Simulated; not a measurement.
# Ba2Zn2S2O2, r2SCAN50: a self-consistent calculation at fixed positions

Program: an electronic-structure code (development build), plane waves with its own PAW datasets. The cell matches entry 4310117 of the Crystallography Open Database, at 1.026 times its volume per atom.

## Input

Lengths are in Å, energies in eV and positions fractional. Keys for the starting density, mixing and convergence are left out.

```yaml
crystal:
  lattice:
    - [3.995686, 0.0, 0.0]
    - [1.997843, -6.481859, 0.0]
    - [0.0, 0.0, -6.169669]
  atoms:
    - { symbol: Ba, position: [0.39205, 0.2159, 0.75] }
    - { symbol: Ba, position: [0.60795, 0.7841, 0.25] }
    - { symbol: Zn, position: [0.09778, 0.80444, 0.75] }
    - { symbol: Zn, position: [0.90222, 0.19556, 0.25] }
    - { symbol: S, position: [0.69394, 0.61212, 0.75] }
    - { symbol: S, position: [0.30606, 0.38788, 0.25] }
    - { symbol: O, position: [0.0, 0.0, 0.0] }
    - { symbol: O, position: [0.0, 0.0, 0.5] }
kpoints:
  mp_grid: { grid: [3, 2, 2], shift: [0, 0, 0] }
magnetization:
  spin_polarized: false
scf:
  occupations: { method: fermi_dirac }
hamiltonian:
  pseudopotentials: { kind: paw }
  xc: r2scan50
basis:
  ecutwfc: 500
```

## Result

The hybrid ran on the mesh above. Its free energy and density were then corrected to a 5×3×3 mesh, by adding the change that an r2SCAN run showed between the two meshes.

- Free energy: -21533.4547 eV per cell, -2691.6818 eV per atom (its zero depends on the PAW datasets)
- Valence electrons: 68
- k-points at the start of the run: 8
- Spin: not polarised

Electrons near each atom are the smooth valence density's integral over a sphere (radii in Å: Ba 1.40, Zn 1.40, S 1.32, O 0.95). The spheres may overlap, only waves up to 11 Å⁻¹ are summed, and the values aren't ionic charges.

| Atom | Electrons |
|---|---|
| Ba 1 | 7.33 |
| Ba 2 | 7.33 |
| Zn 3 | 11.55 |
| Zn 4 | 11.55 |
| S 5 | 5.44 |
| S 6 | 5.44 |
| O 7 | 5.72 |
| O 8 | 5.72 |

Long-wave Fourier components of the smooth valence density, as its integral over the cell times exp(-iG·r), in electrons:

| h k l | d, Å | Re | Im |
|---|---|---|---|
| 0 1 0 | 6.482 | 14.2 | 0.00 |
| 0 1 1 | 4.469 | -13.0 | 0.00 |
| 0 1 -1 | 4.469 | 13.0 | 0.00 |
| 1 0 0 | 3.818 | 15.5 | 0.00 |
| 1 1 0 | 3.818 | 15.5 | 0.00 |
| 1 0 1 | 3.247 | 9.23 | 0.00 |
| 1 0 -1 | 3.247 | -9.23 | 0.00 |
| 1 1 1 | 3.247 | -9.23 | 0.00 |
| 1 1 -1 | 3.247 | 9.23 | 0.00 |
| 0 2 0 | 3.241 | -10.0 | 0.00 |
| 0 0 2 | 3.085 | -20.3 | 0.00 |
| 1 2 0 | 2.934 | 12.1 | 0.00 |
| 1 -1 0 | 2.934 | 12.1 | 0.00 |
| 0 2 1 | 2.869 | -2.84 | 0.00 |

This state isn't known to be the ground state.
